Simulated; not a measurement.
# Cs2HgTl, PBE: a self-consistent calculation at fixed positions

Program: an electronic-structure code (development build), plane waves with its own PAW datasets. The cell is disordered. It was generated, and needn't be a real material.

## Input

Lengths are in Å, energies in eV and positions fractional. Keys for the starting density, mixing and convergence are left out.

```yaml
crystal:
  lattice:
    - [5.93451, -0.167073, -0.615996]
    - [-1.228955, 5.827633, 0.627994]
    - [-0.41665, 0.026592, 4.892565]
  atoms:
    - { symbol: Cs, position: [0.994173, 0.388842, 0.925286] }
    - { symbol: Cs, position: [0.360065, 0.081154, 0.550281] }
    - { symbol: Hg, position: [0.820995, 0.864531, 0.669036] }
    - { symbol: Tl, position: [0.583701, 0.587328, 0.178066] }
kpoints:
  mp_grid: { grid: [3, 3, 4], shift: [0.5, 0.0, 0.0] }
magnetization:
  spin_polarized: false
scf:
  occupations: { method: fermi_dirac }
  lower_state_search: "off"
hamiltonian:
  pseudopotentials: { kind: paw }
  xc: pbe
basis:
  ecutwfc: 420
```

## Result

- Free energy: -36598.6052 eV per cell, -9149.6513 eV per atom (its zero depends on the PAW datasets)
- Energy extrapolated to zero smearing: -36598.5642 eV per cell
- Valence electrons: 51
- k-points at the start of the run: 19
- Spin: not polarised

Electrons near each atom are the smooth valence density's integral over a sphere (radii in Å: Cs 1.40, Hg 1.40, Tl 1.40). The spheres may overlap, only waves up to 11 Å⁻¹ are summed, and the values aren't ionic charges.

| Atom | Electrons |
|---|---|
| Cs 1 | 6.71 |
| Cs 2 | 6.71 |
| Hg 3 | 18.61 |
| Tl 4 | 11.29 |

Long-wave Fourier components of the smooth valence density, as its integral over the cell times exp(-iG·r), in electrons:

| h k l | d, Å | Re | Im |
|---|---|---|---|
| 0 1 0 | 5.789 | 3.01 | 11.6 |
| 1 0 0 | 5.714 | 0.51 | 16.5 |
| 0 0 1 | 4.806 | -4.00 | 9.68 |
| 1 -1 0 | 4.617 | 20.2 | 2.64 |
| 1 0 -1 | 4.013 | 7.30 | -15.0 |
| 0 1 1 | 3.864 | -18.5 | 10.9 |
| 1 -1 -1 | 3.721 | -2.22 | 1.53 |
| 1 1 0 | 3.676 | -8.50 | 1.77 |
| 0 1 -1 | 3.551 | -9.84 | -17.8 |
| 1 0 1 | 3.414 | -6.69 | 10.8 |
| 1 -1 1 | 3.039 | -7.29 | 6.12 |
| 1 1 -1 | 2.993 | 18.6 | 0.17 |
| 0 2 0 | 2.895 | 3.47 | 6.56 |
| 2 0 0 | 2.857 | -2.01 | 6.57 |

This state isn't known to be the ground state.
